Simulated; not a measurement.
# Ho2S2Br2, PBE with spin-orbit coupling: a self-consistent calculation at fixed positions

Program: an electronic-structure code (development build), plane waves with its own PAW datasets. The cell is a known structure type with other elements put in, then strained and with its atoms displaced. It was generated, and needn't be a real material.

## Input

Lengths are in Å, energies in eV and positions fractional. Keys for the starting density, mixing and convergence are left out.

```yaml
crystal:
  lattice:
    - [4.288967, -0.000343, 0.000256]
    - [-0.000343, 4.289296, 0.000335]
    - [0.000435, 0.000568, 7.274834]
  atoms:
    - { symbol: Ho, position: [0.024191, 0.521397, 0.187203], spin: 4, spin_axis: [6.0e-05, 8.0e-05, 1.0] }
    - { symbol: Ho, position: [0.485897, 0.999734, 0.836845], spin: -4, spin_axis: [6.0e-05, 8.0e-05, 1.0] }
    - { symbol: S, position: [0.999072, 0.990524, 0.01378] }
    - { symbol: S, position: [0.503893, 0.434758, 0.013276] }
    - { symbol: Br, position: [0.992805, 0.542895, 0.629124] }
    - { symbol: Br, position: [0.506863, 0.976074, 0.365073] }
kpoints:
  mp_grid: { grid: [4, 4, 3], shift: [0.5, 0.5, 0.0] }
magnetization:
  noncollinear: true
  spin_orbit: true
scf:
  occupations: { method: fermi_dirac, width: 0.0118 }
hamiltonian:
  pseudopotentials: { kind: paw_fr }
  xc: pbe
basis:
  ecutwfc: 420
```

## Result

- Free energy: -30044.3702 eV per cell, -5007.3950 eV per atom (its zero depends on the PAW datasets)
- Energy extrapolated to zero smearing: -30044.3702 eV per cell
- Valence electrons: 68
- k-points at the start of the run: 48
- Spin: spinor wavefunctions
- Total spin moment of the cell: about (0.0, -1.0, 0.2) μB

Electrons near each atom are the smooth valence density's integral over a sphere (radii in Å: Ho 1.40, S 1.32, Br 1.40). The spheres may overlap, only waves up to 11 Å⁻¹ are summed, and the values aren't ionic charges. The spin moments are the program's own, under a smooth weight round each atom that overlaps its neighbours', so an atom can show some of a neighbour's spin and they needn't add up to the total.

| Atom | Electrons | Spin moment (x, y, z), μB |
|---|---|---|
| Ho 1 | 19.08 | -0.76, 0.29, 3.35 |
| Ho 2 | 19.13 | 0.73, -1.26, -3.13 |
| S 3 | 5.77 | 0.00, -0.01, 0.01 |
| S 4 | 5.80 | 0.00, -0.02, -0.01 |
| Br 5 | 6.08 | 0.00, 0.00, 0.00 |
| Br 6 | 6.10 | 0.00, 0.00, 0.01 |

Long-wave Fourier components of the smooth valence density, as its integral over the cell times exp(-iG·r), in electrons:

| h k l | d, Å | Re | Im |
|---|---|---|---|
| 0 0 1 | 7.275 | 19.5 | -2.35 |
| 0 1 0 | 4.289 | 0.59 | 2.77 |
| 1 0 0 | 4.289 | -0.11 | -3.42 |
| 0 1 1 | 3.695 | 3.87 | 19.6 |
| 1 0 1 | 3.695 | -3.17 | -22.8 |
| 0 1 -1 | 3.695 | 0.99 | -22.7 |
| 1 0 -1 | 3.695 | -1.22 | 19.3 |
| 0 0 2 | 3.637 | -11.2 | 1.46 |
| 1 -1 0 | 3.033 | -27.4 | -2.62 |
| 1 1 0 | 3.033 | -26.9 | 4.20 |
| 1 -1 -1 | 2.800 | -5.73 | -2.12 |
| 1 -1 1 | 2.800 | -1.78 | -0.82 |
| 1 1 1 | 2.799 | 0.37 | 1.87 |
| 1 1 -1 | 2.799 | -7.28 | 1.54 |

This state isn't known to be the ground state. An open f shell has many self-consistent states, and a run often ends in a higher one.
